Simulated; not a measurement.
# Mn2O4, LDA +U: a self-consistent calculation at fixed positions

Program: an electronic-structure code (development build), plane waves with its own PAW datasets. The cell is a known structure type with other elements put in, at an estimated volume. It was generated, and needn't be a real material.

## Input

Lengths are in Å, energies in eV and positions fractional. Keys for the starting density, mixing and convergence are left out.

```yaml
crystal:
  lattice:
    - [4.48188547, 0.0, 0.0]
    - [0.0, 4.48188547, 0.0]
    - [0.0, 0.0, 2.94617493]
  atoms:
    - { symbol: Mn, position: [0.0, 0.0, 0.0], spin: 3.0 }
    - { symbol: Mn, position: [0.5, 0.5, 0.5], spin: -3.0 }
    - { symbol: O, position: [0.304, 0.304, 0.0] }
    - { symbol: O, position: [0.696, 0.696, 0.0] }
    - { symbol: O, position: [0.804, 0.196, 0.5] }
    - { symbol: O, position: [0.196, 0.804, 0.5] }
kpoints:
  mp_grid: { grid: [4, 4, 6], shift: [0.0, 0.0, 0.5] }
magnetization:
  spin_polarized: true
scf:
  occupations: { method: gaussian, width: 0.0615 }
hamiltonian:
  pseudopotentials: { kind: paw }
  xc: lda
  hubbard:
    projectors: all-electron-ortho-atomic
    sites: [{ species: Mn, l: d, u_eff: 2.34 }]
basis:
  ecutwfc: 420
```

## Result

- Free energy: -9899.8154 eV per cell, -1649.9692 eV per atom (its zero depends on the PAW datasets)
- Energy extrapolated to zero smearing: -9899.8152 eV per cell
- Valence electrons: 54
- k-points at the start of the run: 21
- Spin: collinear
- Total spin moment of the cell: about 0.0 μB

Electrons near each atom are the smooth valence density's integral over a sphere (radii in Å: Mn 1.40, O 0.95). The spheres may overlap, only waves up to 11 Å⁻¹ are summed, and the values aren't ionic charges. The spin moments are the program's own, from other spheres that don't overlap.

| Atom | Electrons | Spin moment, μB |
|---|---|---|
| Mn 1 | 15.49 | 2.51 |
| Mn 2 | 15.49 | -2.51 |
| O 3 | 5.65 | -0.02 |
| O 4 | 5.65 | -0.02 |
| O 5 | 5.65 | 0.02 |
| O 6 | 5.65 | 0.02 |

Long-wave Fourier components of the smooth valence density, as its integral over the cell times exp(-iG·r), in electrons:

| h k l | d, Å | Re | Im |
|---|---|---|---|
| 1 1 0 | 3.169 | 22.8 | 0.00 |
| 1 -1 0 | 3.169 | 22.8 | 0.00 |
| 0 1 1 | 2.462 | 12.7 | 0.00 |
| 0 1 -1 | 2.462 | 12.7 | 0.00 |
| 1 0 1 | 2.462 | 12.7 | 0.00 |
| 1 0 -1 | 2.462 | 12.7 | 0.00 |
| 0 2 0 | 2.241 | 5.90 | 0.00 |
| 2 0 0 | 2.241 | 5.90 | 0.00 |
| 1 1 1 | 2.158 | -11.7 | 0.00 |
| 1 1 -1 | 2.158 | -11.7 | 0.00 |
| 1 -1 1 | 2.158 | 11.7 | 0.00 |
| 1 -1 -1 | 2.158 | 11.7 | 0.00 |
| 1 2 0 | 2.004 | 7.11 | 0.00 |
| 1 -2 0 | 2.004 | -7.11 | 0.00 |

This state isn't known to be the ground state.
